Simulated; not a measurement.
# Sb2Cd2Br2S4, PBE: a self-consistent calculation at fixed positions

Program: an electronic-structure code (development build), plane waves with its own PAW datasets. The cell is strained, with displaced atoms. It was generated, and needn't be a real material.

## Input

Lengths are in Å, energies in eV and positions fractional. Keys for the starting density, mixing and convergence are left out.

```yaml
crystal:
  lattice:
    - [0.075468, 4.034822, 0.086282]
    - [6.323812, -1.893219, 0.105246]
    - [-0.037523, -0.208419, -9.972555]
  atoms:
    - { symbol: Sb, position: [0.290055, 0.576535, 0.291274] }
    - { symbol: Sb, position: [0.692645, 0.43312, 0.670902] }
    - { symbol: Cd, position: [0.942533, 0.997381, 0.004708] }
    - { symbol: Cd, position: [0.011764, 0.958894, 0.512867] }
    - { symbol: Br, position: [0.332097, 0.7015, 0.947365] }
    - { symbol: Br, position: [0.634364, 0.297404, 0.094611] }
    - { symbol: S, position: [0.342951, 0.724369, 0.543891] }
    - { symbol: S, position: [0.612424, 0.275456, 0.455946] }
    - { symbol: S, position: [0.905801, 0.775945, 0.260455] }
    - { symbol: S, position: [0.093322, 0.18727, 0.73771] }
kpoints:
  mp_grid: { grid: [5, 3, 2], shift: [0.5, 0.5, 0.5] }
magnetization:
  spin_polarized: false
scf:
  occupations: { method: cold, width: 0.0376 }
  lower_state_search: "off"
hamiltonian:
  pseudopotentials: { kind: paw }
  xc: pbe
basis:
  ecutwfc: 420
```

## Result

- Free energy: -38656.1401 eV per cell, -3865.6140 eV per atom (its zero depends on the PAW datasets)
- Energy extrapolated to zero smearing: -38656.1401 eV per cell
- Valence electrons: 108
- k-points at the start of the run: 15
- Spin: not polarised

Electrons near each atom are the smooth valence density's integral over a sphere (radii in Å: Sb 1.40, Cd 1.40, Br 1.40, S 1.32). The spheres may overlap, only waves up to 11 Å⁻¹ are summed, and the values aren't ionic charges.

| Atom | Electrons |
|---|---|
| Sb 1 | 13.01 |
| Sb 2 | 12.98 |
| Cd 3 | 18.48 |
| Cd 4 | 18.75 |
| Br 5 | 6.04 |
| Br 6 | 6.04 |
| S 7 | 5.37 |
| S 8 | 5.33 |
| S 9 | 5.48 |
| S 10 | 5.26 |

Long-wave Fourier components of the smooth valence density, as the integral over the cell of the density times exp(-iG·r), in electrons:

| h k l | d, Å | Re | Im |
|---|---|---|---|
| 0 0 1 | 9.963 | -10.3 | -1.76 |
| 0 1 0 | 6.358 | 9.83 | 5.82 |
| 0 1 -1 | 5.423 | -4.18 | -5.45 |
| 0 1 1 | 5.298 | 18.2 | 0.33 |
| 0 0 2 | 4.981 | 21.6 | -9.46 |
| 0 1 -2 | 3.971 | 48.2 | 3.43 |
| 1 0 0 | 3.884 | 20.1 | 2.81 |
| 0 1 2 | 3.873 | 30.4 | 3.95 |
| 1 -1 0 | 3.801 | 22.0 | -1.91 |
| 1 0 -1 | 3.679 | 11.0 | 3.18 |
| 1 -1 -1 | 3.589 | -9.75 | 9.73 |
| 1 0 1 | 3.562 | -8.10 | 5.30 |
| 1 -1 1 | 3.515 | 10.6 | 15.4 |
| 0 0 3 | 3.321 | 14.7 | 7.67 |

This state isn't known to be the ground state.
